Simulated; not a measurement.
# IrCuSb, PBE: a self-consistent calculation at fixed positions

Program: an electronic-structure code (development build), plane waves with its own PAW datasets. The cell is a known structure type with other elements put in, then strained and with its atoms displaced. It was generated, and needn't be a real material.

## Input

Lengths are in Å, energies in eV and positions fractional. Keys for the starting density, mixing and convergence are left out.

```yaml
crystal:
  lattice:
    - [0.001198, 2.966378, 2.967343]
    - [2.976529, 0.010664, 2.957877]
    - [2.976983, 2.957365, 0.01021]
  atoms:
    - { symbol: Ir, position: [0.503619, 0.552343, 0.526946] }
    - { symbol: Cu, position: [0.195176, 0.263308, 0.30905] }
    - { symbol: Sb, position: [0.983332, 0.010244, 0.982323] }
kpoints:
  mp_grid: { grid: [5, 5, 5], shift: [0.5, 0.0, 0.0] }
magnetization:
  spin_polarized: false
scf:
  occupations: { method: fermi_dirac }
  lower_state_search: "off"
hamiltonian:
  pseudopotentials: { kind: paw }
  xc: pbe
basis:
  ecutwfc: 420
```

## Result

- Free energy: -25043.4418 eV per cell, -8347.8139 eV per atom (its zero depends on the PAW datasets)
- Energy extrapolated to zero smearing: -25043.4136 eV per cell
- Valence electrons: 51
- k-points at the start of the run: 63
- Spin: not polarised

Electrons near each atom are the smooth valence density's integral over a sphere (radii in Å: Ir 1.40, Cu 1.40, Sb 1.40). The spheres may overlap, only waves up to 11 Å⁻¹ are summed, and the values aren't ionic charges.

| Atom | Electrons |
|---|---|
| Ir 1 | 16.03 |
| Cu 2 | 19.32 |
| Sb 3 | 13.30 |

Long-wave Fourier components of the smooth valence density, as its integral over the cell times exp(-iG·r), in electrons:

| h k l | d, Å | Re | Im |
|---|---|---|---|
| 1 1 1 | 3.430 | 1.65 | 22.4 |
| 1 0 0 | 3.429 | 3.68 | -13.2 |
| 0 0 1 | 3.414 | -6.94 | -11.3 |
| 0 1 0 | 3.414 | -2.15 | -12.3 |
| 0 1 1 | 2.976 | 4.41 | 2.03 |
| 1 1 0 | 2.958 | 3.96 | -6.84 |
| 1 0 1 | 2.957 | 3.70 | 0.35 |
| 1 2 1 | 2.098 | 21.8 | -6.38 |
| 1 1 2 | 2.098 | 21.1 | -7.80 |
| 2 1 1 | 2.098 | 22.8 | 1.10 |
| 1 0 -1 | 2.098 | 21.2 | 8.60 |
| 1 -1 0 | 2.097 | 22.7 | 7.80 |
| 0 1 -1 | 2.084 | 23.3 | 1.30 |
| 1 2 2 | 1.794 | -2.91 | -3.77 |

This state isn't known to be the ground state.
